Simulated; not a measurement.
# Mo2Ta2N2, a composed functional: a self-consistent calculation at fixed positions

Program: an electronic-structure code (development build), plane waves with its own PAW datasets. The cell is strained, with displaced atoms. It was generated, and needn't be a real material.

## Input

Lengths are in Å, energies in eV and positions fractional. Keys for the starting density, mixing and convergence are left out.

```yaml
crystal:
  lattice:
    - [3.074803, 0.004505, 0.002353]
    - [0.004505, 3.07988, -0.001462]
    - [0.005956, -0.003702, 7.774219]
  atoms:
    - { symbol: Mo, position: [0.049431, 0.44232, 0.898392] }
    - { symbol: Mo, position: [0.456256, 0.98418, 0.115366] }
    - { symbol: Ta, position: [0.020677, 0.511757, 0.351337] }
    - { symbol: Ta, position: [0.483942, 0.013483, 0.658087] }
    - { symbol: "N", position: [0.994151, 0.448319, 0.62801] }
    - { symbol: "N", position: [0.479676, 0.001174, 0.375025] }
kpoints:
  mp_grid: { grid: [6, 6, 3], shift: [0.0, 0.5, 0.5] }
magnetization:
  spin_polarized: false
scf:
  occupations: { method: fermi_dirac }
  lower_state_search: "off"
hamiltonian:
  pseudopotentials: { kind: paw }
  xc: { exchange: pbe, correlation: pbe }
basis:
  ecutwfc: 420
```

## Result

- Free energy: -30547.9100 eV per cell, -5091.3183 eV per atom (its zero depends on the PAW datasets)
- Energy extrapolated to zero smearing: -30547.8699 eV per cell
- Valence electrons: 64
- k-points at the start of the run: 54
- Spin: not polarised

Electrons near each atom are the smooth valence density's integral over a sphere (radii in Å: Mo 1.40, Ta 1.40, N 1.02). The spheres may overlap, only waves up to 11 Å⁻¹ are summed, and the values aren't ionic charges.

| Atom | Electrons |
|---|---|
| Mo 1 | 12.99 |
| Mo 2 | 13.08 |
| Ta 3 | 11.71 |
| Ta 4 | 11.71 |
| N 5 | 5.21 |
| N 6 | 5.22 |

Long-wave Fourier components of the smooth valence density, as its integral over the cell times exp(-iG·r), in electrons:

| h k l | d, Å | Re | Im |
|---|---|---|---|
| 0 0 1 | 7.774 | 0.01 | -0.40 |
| 0 0 2 | 3.887 | -2.10 | 0.01 |
| 0 1 0 | 3.080 | 0.66 | -3.28 |
| 1 0 0 | 3.075 | -0.08 | -6.55 |
| 0 1 -1 | 2.864 | -3.54 | 2.44 |
| 0 1 1 | 2.862 | 3.74 | -4.01 |
| 1 0 1 | 2.861 | -0.45 | 0.99 |
| 1 0 -1 | 2.858 | 0.55 | -5.57 |
| 0 0 3 | 2.591 | 8.63 | -0.26 |
| 0 1 -2 | 2.415 | -2.29 | 14.3 |
| 1 0 2 | 2.413 | 2.15 | 14.2 |
| 0 1 2 | 2.413 | -0.36 | -15.2 |
| 1 0 -2 | 2.410 | 0.62 | -14.8 |
| 1 1 0 | 2.179 | -22.4 | -2.46 |

This state isn't known to be the ground state.
